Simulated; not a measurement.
# Tl4Ca2O8, PBE: a self-consistent calculation at fixed positions

Program: an electronic-structure code (development build), plane waves with its own PAW datasets. The cell matches entry 1000379 of the Crystallography Open Database, at 1.033 times its volume per atom.

## Input

Lengths are in Å, energies in eV and positions fractional. Keys for the starting density, mixing and convergence are left out.

```yaml
crystal:
  lattice:
    - [3.361272, 0.0, 0.0]
    - [1.680636, -5.570282, 0.0]
    - [0.0, 0.0, -10.591722]
  atoms:
    - { symbol: Tl, position: [0.3652, 0.2696, 0.9275] }
    - { symbol: Tl, position: [0.6348, 0.7304, 0.4275] }
    - { symbol: Tl, position: [0.6348, 0.7304, 0.0725] }
    - { symbol: Tl, position: [0.3652, 0.2696, 0.5725] }
    - { symbol: Ca, position: [0.1076, 0.7848, 0.75] }
    - { symbol: Ca, position: [0.8924, 0.2152, 0.25] }
    - { symbol: O, position: [0.287, 0.426, 0.372] }
    - { symbol: O, position: [0.713, 0.574, 0.872] }
    - { symbol: O, position: [0.713, 0.574, 0.628] }
    - { symbol: O, position: [0.287, 0.426, 0.128] }
    - { symbol: O, position: [0.0, 0.0, 0.0] }
    - { symbol: O, position: [0.0, 0.0, 0.5] }
    - { symbol: O, position: [0.461, 0.078, 0.75] }
    - { symbol: O, position: [0.539, 0.922, 0.25] }
kpoints:
  mp_grid: { grid: [6, 3, 2], shift: [0.0, 0.0, 0.5] }
magnetization:
  spin_polarized: false
scf:
  occupations: { method: fermi_dirac }
  lower_state_search: "off"
hamiltonian:
  pseudopotentials: { kind: paw }
  xc: pbe
basis:
  ecutwfc: 420
```

## Result

- Free energy: -53947.8914 eV per cell, -3853.4208 eV per atom (its zero depends on the PAW datasets)
- Energy extrapolated to zero smearing: -53947.8853 eV per cell
- Valence electrons: 120
- k-points at the start of the run: 10
- Spin: not polarised

Electrons near each atom are the smooth valence density's integral over a sphere (radii in Å: Tl 1.40, Ca 1.40, O 0.95). The spheres may overlap, only waves up to 11 Å⁻¹ are summed, and the values aren't ionic charges.

| Atom | Electrons |
|---|---|
| Tl 1 | 11.24 |
| Tl 2 | 11.24 |
| Tl 3 | 11.24 |
| Tl 4 | 11.24 |
| Ca 5 | 8.57 |
| Ca 6 | 8.57 |
| O 7 | 5.54 |
| O 8 | 5.54 |
| O 9 | 5.54 |
| O 10 | 5.54 |
| O 11 | 5.55 |
| O 12 | 5.55 |
| O 13 | 5.63 |
| O 14 | 5.63 |

Long-wave Fourier components of the smooth valence density, as its integral over the cell times exp(-iG·r), in electrons:

| h k l | d, Å | Re | Im |
|---|---|---|---|
| 0 1 0 | 5.570 | -0.54 | 0.00 |
| 0 0 2 | 5.296 | 8.34 | 0.00 |
| 0 1 1 | 4.930 | 0.31 | 0.00 |
| 0 1 -1 | 4.930 | -0.31 | 0.00 |
| 0 1 2 | 3.838 | -3.69 | 0.00 |
| 0 1 -2 | 3.838 | -3.69 | 0.00 |
| 1 0 0 | 3.218 | -14.2 | 0.00 |
| 1 1 0 | 3.218 | -14.2 | 0.00 |
| 1 0 1 | 3.079 | 5.88 | 0.00 |
| 1 0 -1 | 3.079 | -5.88 | 0.00 |
| 1 1 1 | 3.079 | -5.88 | 0.00 |
| 1 1 -1 | 3.079 | 5.88 | 0.00 |
| 0 1 3 | 2.982 | 28.0 | 0.00 |
| 0 1 -3 | 2.982 | -28.0 | 0.00 |

This state isn't known to be the ground state.
